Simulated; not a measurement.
# IrHf, HSE06 with spin-orbit coupling: a self-consistent calculation at fixed positions

Program: an electronic-structure code (development build), plane waves with its own PAW datasets. The cell is a known structure type with other elements put in, at an estimated volume. It was generated, and needn't be a real material.

## Input

Lengths are in Å, energies in eV and positions fractional. Keys for the starting density, mixing and convergence are left out.

```yaml
crystal:
  lattice:
    - [3.231475, 0.0, 0.0]
    - [0.0, 3.231475, 0.0]
    - [0.0, 0.0, 3.231475]
  atoms:
    - { symbol: Ir, position: [0.5, 0.5, 0.5] }
    - { symbol: Hf, position: [0.0, 0.0, 0.0] }
kpoints:
  mp_grid: { grid: [3, 3, 3], shift: [0, 0, 0] }
magnetization:
  noncollinear: true
  spin_orbit: true
scf:
  occupations: { method: fermi_dirac }
hamiltonian:
  pseudopotentials: { kind: paw_fr }
  xc: hse06
basis:
  ecutwfc: 420
```

## Result

The hybrid ran on the mesh above. Its free energy and density were then corrected to a 6×6×6 mesh, by adding the change that a PBE run showed between the two meshes.

- Free energy: -27672.5502 eV per cell, -13836.2751 eV per atom (its zero depends on the PAW datasets)
- Valence electrons: 43
- k-points at the start of the run: 4
- Spin: spinor wavefunctions, with every site's spin moment under 0.01 μB

Electrons near each atom are the smooth valence density's integral over a sphere (radii in Å: Ir 1.40, Hf 1.40). The spheres may overlap, only waves up to 11 Å⁻¹ are summed, and the values aren't ionic charges.

| Atom | Electrons |
|---|---|
| Ir 1 | 16.17 |
| Hf 2 | 24.16 |

Long-wave Fourier components of the smooth valence density, as its integral over the cell times exp(-iG·r), in electrons:

| h k l | d, Å | Re | Im |
|---|---|---|---|
| 0 0 1 | 3.232 | 7.51 | 0.00 |
| 0 1 0 | 3.232 | 7.51 | 0.00 |
| 1 0 0 | 3.232 | 7.51 | 0.00 |
| 0 1 1 | 2.285 | 21.0 | 0.00 |
| 0 1 -1 | 2.285 | 21.0 | 0.00 |
| 1 0 1 | 2.285 | 21.0 | 0.00 |
| 1 0 -1 | 2.285 | 21.0 | 0.00 |
| 1 1 0 | 2.285 | 21.0 | 0.00 |
| 1 -1 0 | 2.285 | 21.0 | 0.00 |
| 1 1 1 | 1.866 | 6.27 | 0.00 |
| 1 1 -1 | 1.866 | 6.27 | 0.00 |
| 1 -1 1 | 1.866 | 6.27 | 0.00 |
| 1 -1 -1 | 1.866 | 6.27 | 0.00 |
| 0 0 2 | 1.616 | 12.5 | 0.00 |

This state isn't known to be the ground state.
